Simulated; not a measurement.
# HoSi2Ru2, r2SCAN: a self-consistent calculation at fixed positions

Program: an electronic-structure code (development build), plane waves with its own PAW datasets. The cell is a known structure type with other elements put in, at an estimated volume. It was generated, and needn't be a real material.

## Input

Lengths are in Å, energies in eV and positions fractional. Keys for the starting density, mixing and convergence are left out.

```yaml
crystal:
  lattice:
    - [0.0, 4.178829, 0.0]
    - [4.178829, 0.0, 0.0]
    - [2.089414, 2.089414, -4.757552]
  atoms:
    - { symbol: Ho, position: [0.0, 0.0, 0.0] }
    - { symbol: Si, position: [0.378, 0.378, 0.244] }
    - { symbol: Si, position: [0.622, 0.622, 0.756] }
    - { symbol: Ru, position: [0.75, 0.25, 0.5] }
    - { symbol: Ru, position: [0.25, 0.75, 0.5] }
kpoints:
  mp_grid: { grid: [5, 5, 4], shift: [0.0, 0.0, 0.5] }
magnetization:
  spin_polarized: false
scf:
  occupations: { method: cold, width: 0.2008 }
hamiltonian:
  pseudopotentials: { kind: paw }
  xc: r2scan
basis:
  ecutwfc: 500
```

## Result

- Free energy: -24391.6053 eV per cell, -4878.3211 eV per atom (its zero depends on the PAW datasets)
- Energy extrapolated to zero smearing: -24391.5561 eV per cell
- Valence electrons: 61
- k-points at the start of the run: 50 (the crystal's symmetry wasn't imposed)
- Spin: not polarised

Electrons near each atom are the smooth valence density's integral over a sphere (radii in Å: Ho 1.40, Si 1.40, Ru 1.40). The spheres may overlap, only waves up to 11 Å⁻¹ are summed, and the values aren't ionic charges.

| Atom | Electrons |
|---|---|
| Ho 1 | 18.88 |
| Si 2 | 3.96 |
| Si 3 | 3.96 |
| Ru 4 | 15.41 |
| Ru 5 | 15.41 |

Long-wave Fourier components of the smooth valence density, as its integral over the cell times exp(-iG·r), in electrons:

| h k l | d, Å | Re | Im |
|---|---|---|---|
| 0 0 1 | 4.758 | -8.74 | 0.00 |
| 0 1 0 | 3.826 | 12.9 | 0.00 |
| 1 0 0 | 3.826 | 12.9 | 0.00 |
| 0 1 1 | 3.826 | 12.9 | 0.00 |
| 1 0 1 | 3.826 | 12.9 | 0.00 |
| 1 -1 0 | 2.955 | -3.62 | 0.00 |
| 1 1 1 | 2.955 | -3.62 | 0.00 |
| 0 1 -1 | 2.526 | 12.6 | 0.00 |
| 1 0 -1 | 2.526 | 12.6 | 0.00 |
| 0 1 2 | 2.526 | 12.6 | 0.00 |
| 1 0 2 | 2.526 | 12.6 | 0.00 |
| 1 1 0 | 2.510 | 27.8 | 0.00 |
| 1 -1 1 | 2.510 | 27.8 | 0.00 |
| 1 -1 -1 | 2.510 | 27.8 | 0.00 |

This state isn't known to be the ground state.
